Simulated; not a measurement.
# CdNi3N, PBE: a self-consistent calculation at fixed positions

Program: an electronic-structure code (development build), plane waves with its own PAW datasets. The cell matches entry 1563188 of the Crystallography Open Database, at 1.048 times its volume per atom.

## Input

Lengths are in Å, energies in eV and positions fractional. Keys for the starting density, mixing and convergence are left out.

```yaml
crystal:
  lattice:
    - [3.90907, 0.0, 0.0]
    - [0.0, 3.90907, 0.0]
    - [0.0, 0.0, 3.90907]
  atoms:
    - { symbol: Cd, position: [0.0, 0.0, 0.0] }
    - { symbol: Ni, position: [0.0, 0.5, 0.5] }
    - { symbol: Ni, position: [0.5, 0.0, 0.5] }
    - { symbol: Ni, position: [0.5, 0.5, 0.0] }
    - { symbol: "N", position: [0.5, 0.5, 0.5] }
kpoints:
  mp_grid: { grid: [5, 5, 5], shift: [0.0, 0.0, 0.0] }
magnetization:
  spin_polarized: false
scf:
  occupations: { method: cold, width: 0.0236 }
  lower_state_search: "off"
hamiltonian:
  pseudopotentials: { kind: paw }
  xc: pbe
basis:
  ecutwfc: 420
```

## Result

- Free energy: -26157.8528 eV per cell, -5231.5706 eV per atom (its zero depends on the PAW datasets)
- Energy extrapolated to zero smearing: -26157.8527 eV per cell
- Valence electrons: 79
- k-points at the start of the run: 10
- Spin: not polarised

Electrons near each atom are the smooth valence density's integral over a sphere (radii in Å: Cd 1.40, Ni 1.38, N 1.02). The spheres may overlap, only waves up to 11 Å⁻¹ are summed, and the values aren't ionic charges.

| Atom | Electrons |
|---|---|
| Cd 1 | 18.88 |
| Ni 2 | 17.92 |
| Ni 3 | 17.92 |
| Ni 4 | 17.92 |
| N 5 | 4.96 |

Long-wave Fourier components of the smooth valence density, as its integral over the cell times exp(-iG·r), in electrons:

| h k l | d, Å | Re | Im |
|---|---|---|---|
| 0 0 1 | 3.909 | -3.39 | 0.00 |
| 0 1 0 | 3.909 | -3.39 | 0.00 |
| 1 0 0 | 3.909 | -3.39 | 0.00 |
| 0 1 1 | 2.764 | 2.65 | 0.00 |
| 0 1 -1 | 2.764 | 2.65 | 0.00 |
| 1 0 1 | 2.764 | 2.65 | 0.00 |
| 1 0 -1 | 2.764 | 2.65 | 0.00 |
| 1 1 0 | 2.764 | 2.65 | 0.00 |
| 1 -1 0 | 2.764 | 2.65 | 0.00 |
| 1 1 1 | 2.257 | 42.6 | 0.00 |
| 1 1 -1 | 2.257 | 42.6 | 0.00 |
| 1 -1 1 | 2.257 | 42.6 | 0.00 |
| 1 -1 -1 | 2.257 | 42.6 | 0.00 |
| 0 0 2 | 1.954 | 41.8 | 0.00 |

This state isn't known to be the ground state.
